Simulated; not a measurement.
# BSn5FeRh6, r2SCAN: a self-consistent calculation at fixed positions

Program: an electronic-structure code (development build), plane waves with its own PAW datasets. The cell is a crystal's, with a point defect. It was generated, and needn't be a real material.

## Input

Lengths are in Å, energies in eV and positions fractional. Keys for the starting density, mixing and convergence are left out.

```yaml
crystal:
  lattice:
    - [3.23942, 5.763605, -0.011861]
    - [-3.405173, 5.859303, 0.028455]
    - [-0.034314, 0.008155, 5.65516]
  atoms:
    - { symbol: B, position: [0.988246, 0.008881, 0.507888] }
    - { symbol: Sn, position: [0.002827, 0.597748, 0.993592] }
    - { symbol: Sn, position: [0.598837, 0.40985, 0.001813] }
    - { symbol: Sn, position: [0.39655, 0.990071, 0.984159] }
    - { symbol: Fe, position: [0.004781, 0.007824, 0.991262] }
    - { symbol: Sn, position: [0.331261, 0.334162, 0.479384] }
    - { symbol: Sn, position: [0.665072, 0.675175, 0.486703] }
    - { symbol: Rh, position: [0.270465, 0.730973, 0.249875] }
    - { symbol: Rh, position: [0.747777, 0.997405, 0.743362] }
    - { symbol: Rh, position: [0.995595, 0.254857, 0.253541] }
    - { symbol: Rh, position: [0.243521, 0.746628, 0.766694] }
    - { symbol: Rh, position: [0.746172, 0.011383, 0.245384] }
    - { symbol: Rh, position: [0.003586, 0.259369, 0.743943] }
kpoints:
  mp_grid: { grid: [3, 3, 3], shift: [0.0, 0.0, 0.0] }
magnetization:
  spin_polarized: false
scf:
  occupations: { method: tetrahedron }
  lower_state_search: "off"
hamiltonian:
  pseudopotentials: { kind: paw }
  xc: r2scan
basis:
  ecutwfc: 500
```

## Result

- Free energy: -73327.5349 eV per cell, -5640.5796 eV per atom (its zero depends on the PAW datasets)
- Valence electrons: 191
- k-points at the start of the run: 14
- Spin: not polarised

Electrons near each atom are the smooth valence density's integral over a sphere (radii in Å: B 1.15, Sn 1.40, Fe 1.40, Rh 1.40). The spheres may overlap, only waves up to 11 Å⁻¹ are summed, and the values aren't ionic charges.

| Atom | Electrons |
|---|---|
| B 1 | 2.96 |
| Sn 2 | 12.38 |
| Sn 3 | 12.44 |
| Sn 4 | 12.44 |
| Fe 5 | 17.65 |
| Sn 6 | 12.20 |
| Sn 7 | 12.19 |
| Rh 8 | 16.55 |
| Rh 9 | 16.60 |
| Rh 10 | 16.58 |
| Rh 11 | 16.74 |
| Rh 12 | 16.56 |
| Rh 13 | 16.62 |

Long-wave Fourier components of the smooth valence density, as its integral over the cell times exp(-iG·r), in electrons:

| h k l | d, Å | Re | Im |
|---|---|---|---|
| 0 1 0 | 5.839 | 24.2 | -0.22 |
| 1 1 0 | 5.810 | 26.7 | -1.45 |
| 1 0 0 | 5.697 | 25.8 | -0.68 |
| 0 0 1 | 5.655 | 24.1 | -0.19 |
| 0 1 1 | 4.087 | 12.1 | 5.90 |
| 1 1 1 | 4.058 | 17.4 | -3.12 |
| 1 1 -1 | 4.047 | 17.6 | -0.23 |
| 0 1 -1 | 4.038 | 15.8 | -1.28 |
| 1 0 -1 | 4.032 | 13.4 | -6.34 |
| 1 0 1 | 3.995 | 15.3 | 1.52 |
| 1 2 0 | 3.388 | -4.71 | 27.3 |
| 1 -1 0 | 3.321 | -5.19 | 32.1 |
| 2 1 0 | 3.305 | -5.48 | -28.1 |
| 0 2 0 | 2.920 | -2.83 | -2.27 |

This state isn't known to be the ground state.
